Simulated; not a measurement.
# Ba2Co2S4, r2SCAN +U: a self-consistent calculation at fixed positions

Program: an electronic-structure code (development build), plane waves with its own PAW datasets. The cell matches entry 1005016 of the Crystallography Open Database, at 0.971 times its volume per atom.

## Input

Lengths are in Å, energies in eV and positions fractional. Keys for the starting density, mixing and convergence are left out.

```yaml
crystal:
  lattice:
    - [3.18938787, 3.21478889, 0.0]
    - [3.18938787, -3.21478889, 0.0]
    - [0.0, 0.0, -8.85381558]
  atoms:
    - { symbol: Ba, position: [0.25, 0.75, 0.8019] }
    - { symbol: Ba, position: [0.75, 0.25, 0.1981] }
    - { symbol: Co, position: [0.25, 0.75, 0.4068] }
    - { symbol: Co, position: [0.75, 0.25, 0.5932] }
    - { symbol: S, position: [0.25, 0.75, 0.1504] }
    - { symbol: S, position: [0.75, 0.25, 0.8496] }
    - { symbol: S, position: [0.75, 0.75, 0.5] }
    - { symbol: S, position: [0.25, 0.25, 0.5] }
kpoints:
  mp_grid: { grid: [4, 4, 2], shift: [0.0, 0.0, 0.0] }
magnetization:
  spin_polarized: true
scf:
  occupations: { method: fermi_dirac }
hamiltonian:
  pseudopotentials: { kind: paw }
  xc: r2scan
  hubbard:
    projectors: all-electron-ortho-atomic
    sites: [{ species: Co, l: d, u: 2.28, j: 0.84 }]
basis:
  ecutwfc: 500
```

## Result

- Free energy: -25826.0399 eV per cell, -3228.2550 eV per atom (its zero depends on the PAW datasets)
- Energy extrapolated to zero smearing: -25826.0218 eV per cell
- Valence electrons: 78
- k-points at the start of the run: 20 (the crystal's symmetry wasn't imposed)
- Spin: collinear
- Total spin moment of the cell: about 0.0 μB

Electrons near each atom are the smooth valence density's integral over a sphere (radii in Å: Ba 1.40, Co 1.39, S 1.32). The spheres may overlap, only waves up to 11 Å⁻¹ are summed, and the values aren't ionic charges. The spin moments are the program's own, from other spheres that don't overlap.

| Atom | Electrons | Spin moment, μB |
|---|---|---|
| Ba 1 | 7.35 | -0.01 |
| Ba 2 | 7.35 | 0.01 |
| Co 3 | 16.46 | -2.42 |
| Co 4 | 16.46 | 2.42 |
| S 5 | 5.42 | -0.04 |
| S 6 | 5.42 | 0.04 |
| S 7 | 5.54 | 0.00 |
| S 8 | 5.54 | 0.00 |

Long-wave Fourier components of the smooth valence density, as its integral over the cell times exp(-iG·r), in electrons:

| h k l | d, Å | Re | Im |
|---|---|---|---|
| 0 0 1 | 8.854 | -26.1 | 0.00 |
| 0 0 2 | 4.427 | 7.81 | 0.00 |
| 0 1 1 | 4.032 | 12.1 | 0.00 |
| 0 1 -1 | 4.032 | -12.1 | 0.00 |
| 1 0 1 | 4.032 | -12.1 | 0.00 |
| 1 0 -1 | 4.032 | 12.1 | 0.00 |
| 1 -1 0 | 3.215 | -33.4 | 0.00 |
| 1 1 0 | 3.189 | 33.3 | 0.00 |
| 0 1 2 | 3.166 | -22.5 | 0.00 |
| 0 1 -2 | 3.166 | 22.5 | 0.00 |
| 1 0 2 | 3.166 | 22.5 | 0.00 |
| 1 0 -2 | 3.166 | -22.5 | 0.00 |
| 1 -1 1 | 3.022 | 10.0 | 0.00 |
| 1 -1 -1 | 3.022 | 10.0 | 0.00 |

This state isn't known to be the ground state.
